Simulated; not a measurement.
# Sb4Na4Ti4O2, a composed functional: a self-consistent calculation at fixed positions

Program: an electronic-structure code (development build), plane waves with its own PAW datasets. The cell is a slab in vacuum. It was generated, and needn't be a real material.

## Input

Lengths are in Å, energies in eV and positions fractional. Keys for the starting density, mixing and convergence are left out.

```yaml
crystal:
  lattice:
    - [4.15239, 0.0, 0.0]
    - [0.032506, 4.121766, 0.0]
    - [0.0, 0.0, 31.65424679]
  atoms:
    - { symbol: Sb, position: [0.592258, 0.386243, 0.39996753] }
    - { symbol: Sb, position: [0.999731, 0.87855, 0.66607773] }
    - { symbol: Sb, position: [0.051012, 0.92831, 0.26852637] }
    - { symbol: Sb, position: [0.587905, 0.467324, 0.52438246] }
    - { symbol: Na, position: [0.57064, 0.38868, 0.29734064] }
    - { symbol: Na, position: [0.052616, 0.958502, 0.56137755] }
    - { symbol: Na, position: [0.050306, 0.937855, 0.36554926] }
    - { symbol: Na, position: [0.547831, 0.427767, 0.63130176] }
    - { symbol: Ti, position: [0.056692, 0.421683, 0.4689027] }
    - { symbol: Ti, position: [0.548473, 0.917672, 0.72773964] }
    - { symbol: Ti, position: [0.588251, 0.966793, 0.46220931] }
    - { symbol: Ti, position: [0.012211, 0.449036, 0.72676775] }
    - { symbol: O, position: [0.062475, 0.931936, 0.46395492] }
    - { symbol: O, position: [0.557288, 0.430211, 0.73147363] }
kpoints:
  mp_grid: { grid: [4, 5, 1], shift: [0.0, 0.0, 0.0] }
magnetization:
  spin_polarized: false
scf:
  occupations: { method: fermi_dirac }
  lower_state_search: "off"
hamiltonian:
  pseudopotentials: { kind: paw }
  xc: { exchange: r2scan, correlation: pbe }
efield:
  axis: 3
  dipole_correction: true
basis:
  ecutwfc: 500
```

## Result

- Free energy: -43110.3605 eV per cell, -3079.3115 eV per atom (its zero depends on the PAW datasets)
- Energy extrapolated to zero smearing: -43110.1887 eV per cell
- Valence electrons: 156
- k-points at the start of the run: 11
- Spin: not polarised

Electrons near each atom are the smooth valence density's integral over a sphere (radii in Å: Sb 1.40, Na 1.40, Ti 1.40, O 0.95). The spheres may overlap, only waves up to 11 Å⁻¹ are summed, and the values aren't ionic charges.

| Atom | Electrons |
|---|---|
| Sb 1 | 13.29 |
| Sb 2 | 13.34 |
| Sb 3 | 12.94 |
| Sb 4 | 13.38 |
| Na 5 | 8.33 |
| Na 6 | 8.26 |
| Na 7 | 8.31 |
| Na 8 | 8.28 |
| Ti 9 | 11.09 |
| Ti 10 | 10.96 |
| Ti 11 | 11.12 |
| Ti 12 | 11.10 |
| O 13 | 5.78 |
| O 14 | 5.79 |

Long-wave Fourier components of the smooth valence density, as its integral over the cell times exp(-iG·r), in electrons:

| h k l | d, Å | Re | Im |
|---|---|---|---|
| 0 0 1 | 31.654 | -92.2 | 9.34 |
| 0 0 2 | 15.827 | -7.41 | 3.33 |
| 0 0 3 | 10.551 | 16.8 | -23.6 |
| 0 0 4 | 7.914 | 33.5 | 24.6 |
| 0 0 5 | 6.331 | -35.9 | -8.86 |
| 0 0 6 | 5.276 | -9.16 | -1.15 |
| 0 0 7 | 4.522 | 18.8 | 0.45 |
| 1 0 0 | 4.152 | 4.38 | 12.8 |
| 0 1 0 | 4.122 | 0.70 | -1.05 |
| 1 0 1 | 4.117 | -3.20 | -12.4 |
| 1 0 -1 | 4.117 | 4.54 | -5.89 |
| 0 1 1 | 4.087 | -3.31 | -4.37 |
| 0 1 -1 | 4.087 | 8.76 | 12.4 |
| 1 0 2 | 4.016 | -8.94 | -2.66 |

This state isn't known to be the ground state.
